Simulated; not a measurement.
# K3GaI6, a composed functional: a self-consistent calculation at fixed positions

Program: an electronic-structure code (development build), plane waves with its own PAW datasets. The cell is a known structure type with other elements put in, at an estimated volume. It was generated, and needn't be a real material.

## Input

Lengths are in Å, energies in eV and positions fractional. Keys for the starting density, mixing and convergence are left out.

```yaml
crystal:
  lattice:
    - [0.0, 5.533189, 5.533189]
    - [5.533189, 0.0, 5.533189]
    - [5.533189, 5.533189, 0.0]
  atoms:
    - { symbol: K, position: [0.25, 0.25, 0.25] }
    - { symbol: K, position: [0.75, 0.75, 0.75] }
    - { symbol: K, position: [0.0, 0.0, 0.0] }
    - { symbol: Ga, position: [0.5, 0.5, 0.5] }
    - { symbol: I, position: [0.7098, 0.2902, 0.2902] }
    - { symbol: I, position: [0.2902, 0.7098, 0.2902] }
    - { symbol: I, position: [0.2902, 0.7098, 0.7098] }
    - { symbol: I, position: [0.7098, 0.2902, 0.7098] }
    - { symbol: I, position: [0.2902, 0.2902, 0.7098] }
    - { symbol: I, position: [0.7098, 0.7098, 0.2902] }
kpoints:
  mp_grid: { grid: [3, 3, 3], shift: [0.0, 0.0, 0.0] }
magnetization:
  spin_polarized: false
scf:
  occupations: { method: fermi_dirac }
  lower_state_search: "off"
hamiltonian:
  pseudopotentials: { kind: paw }
  xc:
    exchange: { pbe: { weight: 1.0, kappa: 0.602, mu: 0.2454 } }
    correlation: lda
basis:
  ecutwfc: 420
```

## Result

- Free energy: -54050.1144 eV per cell, -5405.0114 eV per atom (its zero depends on the PAW datasets)
- Energy extrapolated to zero smearing: -54050.1144 eV per cell
- Valence electrons: 142
- k-points at the start of the run: 4
- Spin: not polarised

Electrons near each atom are the smooth valence density's integral over a sphere (radii in Å: K 1.40, Ga 1.40, I 1.40). The spheres may overlap, only waves up to 11 Å⁻¹ are summed, and the values aren't ionic charges.

| Atom | Electrons |
|---|---|
| K 1 | 7.77 |
| K 2 | 7.77 |
| K 3 | 7.89 |
| Ga 4 | 13.67 |
| I 5 | 15.40 |
| I 6 | 15.40 |
| I 7 | 15.40 |
| I 8 | 15.40 |
| I 9 | 15.40 |
| I 10 | 15.40 |

Long-wave Fourier components of the smooth valence density, as its integral over the cell times exp(-iG·r), in electrons:

| h k l | d, Å | Re | Im |
|---|---|---|---|
| 0 0 1 | 6.389 | -26.5 | 0.00 |
| 0 1 0 | 6.389 | -26.5 | 0.00 |
| 1 0 0 | 6.389 | -26.5 | 0.00 |
| 1 1 1 | 6.389 | -26.5 | 0.00 |
| 0 1 1 | 5.533 | 36.5 | 0.00 |
| 1 0 1 | 5.533 | 36.5 | 0.00 |
| 1 1 0 | 5.533 | 36.5 | 0.00 |
| 0 1 -1 | 3.913 | 9.85 | 0.00 |
| 1 0 -1 | 3.913 | 9.85 | 0.00 |
| 1 1 2 | 3.913 | 9.85 | 0.00 |
| 1 2 1 | 3.913 | 9.85 | 0.00 |
| 1 -1 0 | 3.913 | 9.85 | 0.00 |
| 2 1 1 | 3.913 | 9.85 | 0.00 |
| 0 1 2 | 3.337 | 0.08 | 0.00 |

This state isn't known to be the ground state.
